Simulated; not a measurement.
# Hf2TiF4, HSE06: a self-consistent calculation at fixed positions

Program: an electronic-structure code (development build), plane waves with its own PAW datasets. The cell is a known structure type with other elements put in, at an estimated volume. It was generated, and needn't be a real material.

## Input

Lengths are in Å, energies in eV and positions fractional. Keys for the starting density, mixing and convergence are left out.

```yaml
crystal:
  lattice:
    - [0.0, 3.74058649, 0.0]
    - [3.74058649, 0.0, 0.0]
    - [1.87029375, 1.87029375, -6.06737728]
  atoms:
    - { symbol: Hf, position: [0.355, 0.355, 0.29] }
    - { symbol: Hf, position: [0.645, 0.645, 0.71] }
    - { symbol: Ti, position: [0.0, 0.0, 0.0] }
    - { symbol: F, position: [0.5, 0.0, 0.0] }
    - { symbol: F, position: [0.0, 0.5, 0.0] }
    - { symbol: F, position: [0.152, 0.152, 0.696] }
    - { symbol: F, position: [0.848, 0.848, 0.304] }
kpoints:
  mp_grid: { grid: [3, 3, 2], shift: [0, 0, 0] }
magnetization:
  spin_polarized: false
scf:
  occupations: { method: fermi_dirac, width: 0.0402 }
hamiltonian:
  pseudopotentials: { kind: paw }
  xc: hse06
basis:
  ecutwfc: 420
```

## Result

The hybrid ran on the mesh above. Its free energy and density were then corrected to a 5×5×3 mesh, by adding the change that a PBE run showed between the two meshes.

- Free energy: -37168.6828 eV per cell, -5309.8118 eV per atom (its zero depends on the PAW datasets)
- Valence electrons: 92
- k-points at the start of the run: 8
- Spin: not polarised

Electrons near each atom are the smooth valence density's integral over a sphere (radii in Å: Hf 1.40, Ti 1.40, F 0.96). The spheres may overlap, only waves up to 11 Å⁻¹ are summed, and the values aren't ionic charges.

| Atom | Electrons |
|---|---|
| Hf 1 | 23.77 |
| Hf 2 | 23.77 |
| Ti 3 | 13.15 |
| F 4 | 6.91 |
| F 5 | 6.91 |
| F 6 | 6.82 |
| F 7 | 6.82 |

Long-wave Fourier components of the smooth valence density, as its integral over the cell times exp(-iG·r), in electrons:

| h k l | d, Å | Re | Im |
|---|---|---|---|
| 0 0 1 | 6.067 | 7.40 | 0.00 |
| 0 1 1 | 3.575 | -8.55 | 0.00 |
| 1 0 0 | 3.575 | -8.56 | 0.00 |
| 0 1 0 | 3.575 | -8.56 | 0.00 |
| 1 0 1 | 3.575 | -8.55 | 0.00 |
| 0 0 2 | 3.034 | -20.3 | 0.00 |
| 0 1 2 | 2.746 | 26.8 | 0.00 |
| 0 1 -1 | 2.746 | 26.8 | 0.00 |
| 1 0 2 | 2.746 | 26.8 | 0.00 |
| 1 0 -1 | 2.746 | 26.8 | 0.00 |
| 1 1 1 | 2.645 | 38.3 | 0.00 |
| 1 -1 0 | 2.645 | 38.3 | 0.00 |
| 1 1 0 | 2.425 | -13.5 | 0.00 |
| 1 -1 1 | 2.425 | -13.5 | 0.00 |

This state isn't known to be the ground state.
